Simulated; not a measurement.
# SrCl2, PBE0: a self-consistent calculation at fixed positions

Program: an electronic-structure code (development build), plane waves with its own PAW datasets. The cell is a known structure type with other elements put in, at an estimated volume. It was generated, and needn't be a real material.

## Input

Lengths are in Å, energies in eV and positions fractional. Keys for the starting density, mixing and convergence are left out.

```yaml
crystal:
  lattice:
    - [0.015615, -2.036215, 3.303347]
    - [1.113816, -1.70465, -3.303347]
    - [5.646073, 1.70465, 3.303347]
  atoms:
    - { symbol: Sr, position: [0.0, 0.0, 0.0] }
    - { symbol: Cl, position: [0.75, 0.25, 0.75] }
    - { symbol: Cl, position: [0.25, 0.75, 0.25] }
kpoints:
  mp_grid: { grid: [3, 3, 2], shift: [0, 0, 0] }
magnetization:
  spin_polarized: false
scf:
  occupations: { method: gaussian, width: 0.0351 }
hamiltonian:
  pseudopotentials: { kind: paw }
  xc: pbe0
basis:
  ecutwfc: 420
```

## Result

The hybrid ran on the mesh above. Its free energy and density were then corrected to a 5×5×3 mesh, by adding the change that a PBE run showed between the two meshes.

- Free energy: -5714.4133 eV per cell, -1904.8044 eV per atom (its zero depends on the PAW datasets)
- Valence electrons: 24
- k-points at the start of the run: 8
- Spin: not polarised

Electrons near each atom are the smooth valence density's integral over a sphere (radii in Å: Sr 1.40, Cl 1.28). The spheres may overlap, only waves up to 11 Å⁻¹ are summed, and the values aren't ionic charges.

| Atom | Electrons |
|---|---|
| Sr 1 | 8.15 |
| Cl 2 | 6.31 |
| Cl 3 | 6.31 |

Long-wave Fourier components of the smooth valence density, as its integral over the cell times exp(-iG·r), in electrons:

| h k l | d, Å | Re | Im |
|---|---|---|---|
| 0 0 1 | 6.376 | 7.95 | 0.00 |
| 0 1 0 | 3.324 | 5.17 | 0.00 |
| 1 0 0 | 3.324 | 5.17 | 0.00 |
| 1 -1 1 | 3.303 | 5.13 | 0.00 |
| 0 0 2 | 3.188 | -2.68 | 0.00 |
| 0 1 -1 | 3.184 | -2.74 | 0.00 |
| 1 0 1 | 3.184 | -2.74 | 0.00 |
| 1 -1 0 | 3.162 | -2.70 | 0.00 |
| 1 0 -1 | 2.757 | 10.5 | 0.00 |
| 0 1 1 | 2.757 | 10.5 | 0.00 |
| 1 -1 2 | 2.747 | 10.4 | 0.00 |
| 0 1 -2 | 2.532 | 3.54 | 0.00 |
| 1 0 2 | 2.532 | 3.54 | 0.00 |
| 1 -1 -1 | 2.519 | 3.51 | 0.00 |

This state isn't known to be the ground state.
